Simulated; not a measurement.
# ClTiB2O6, r2SCAN: a self-consistent calculation at fixed positions

Program: an electronic-structure code (development build), plane waves with its own PAW datasets. The cell is a known structure type with other elements put in, at an estimated volume. It was generated, and needn't be a real material.

## Input

Lengths are in Å, energies in eV and positions fractional. Keys for the starting density, mixing and convergence are left out.

```yaml
crystal:
  lattice:
    - [2.396122, 4.150205, 0.0]
    - [-2.396122, 4.150205, 0.0]
    - [-2.396122, 1.383398, 5.213165]
  atoms:
    - { symbol: Cl, position: [0.0, 0.0, 0.0] }
    - { symbol: Ti, position: [0.5, 0.0, 0.5] }
    - { symbol: B, position: [0.7658, 0.4684, 0.2974] }
    - { symbol: B, position: [0.2342, 0.5316, 0.7026] }
    - { symbol: O, position: [0.0767, 0.2869, 0.2905] }
    - { symbol: O, position: [0.6364, 0.7862, 0.2905] }
    - { symbol: O, position: [0.5774, 0.3459, 0.2905] }
    - { symbol: O, position: [0.9233, 0.7131, 0.7095] }
    - { symbol: O, position: [0.3636, 0.2138, 0.7095] }
    - { symbol: O, position: [0.4226, 0.6541, 0.7095] }
kpoints:
  mp_grid: { grid: [5, 5, 4], shift: [0.0, 0.0, 0.0] }
magnetization:
  spin_polarized: false
scf:
  occupations: { method: fermi_dirac }
  lower_state_search: "off"
hamiltonian:
  pseudopotentials: { kind: paw }
  xc: r2scan
basis:
  ecutwfc: 500
```

## Result

- Free energy: -7313.8834 eV per cell, -731.3883 eV per atom (its zero depends on the PAW datasets)
- Energy extrapolated to zero smearing: -7313.7510 eV per cell
- Valence electrons: 61
- k-points at the start of the run: 51
- Spin: not polarised

Electrons near each atom are the smooth valence density's integral over a sphere (radii in Å: Cl 1.28, Ti 1.40, B 1.15, O 0.95). The spheres may overlap, only waves up to 11 Å⁻¹ are summed, and the values aren't ionic charges.

| Atom | Electrons |
|---|---|
| Cl 1 | 5.85 |
| Ti 2 | 13.21 |
| B 3 | 6.22 |
| B 4 | 6.22 |
| O 5 | 5.94 |
| O 6 | 5.94 |
| O 7 | 5.94 |
| O 8 | 5.94 |
| O 9 | 5.94 |
| O 10 | 5.94 |

Long-wave Fourier components of the smooth valence density, as its integral over the cell times exp(-iG·r), in electrons:

| h k l | d, Å | Re | Im |
|---|---|---|---|
| 0 0 1 | 5.213 | -13.7 | 0.00 |
| 1 0 0 | 4.011 | -10.3 | 0.00 |
| 1 1 0 | 4.011 | -10.3 | 0.00 |
| 0 1 1 | 4.011 | -10.3 | 0.00 |
| 1 0 -1 | 3.666 | 3.82 | 0.00 |
| 1 1 1 | 3.666 | 3.82 | 0.00 |
| 0 1 0 | 3.666 | 3.82 | 0.00 |
| 0 1 2 | 2.846 | 19.8 | 0.00 |
| 1 0 1 | 2.846 | 19.8 | 0.00 |
| 1 1 -1 | 2.846 | 19.8 | 0.00 |
| 0 0 2 | 2.607 | -13.7 | 0.00 |
| 1 0 -2 | 2.498 | 4.56 | 0.00 |
| 0 1 -1 | 2.498 | 4.56 | 0.00 |
| 1 1 2 | 2.498 | 4.56 | 0.00 |

This state isn't known to be the ground state.
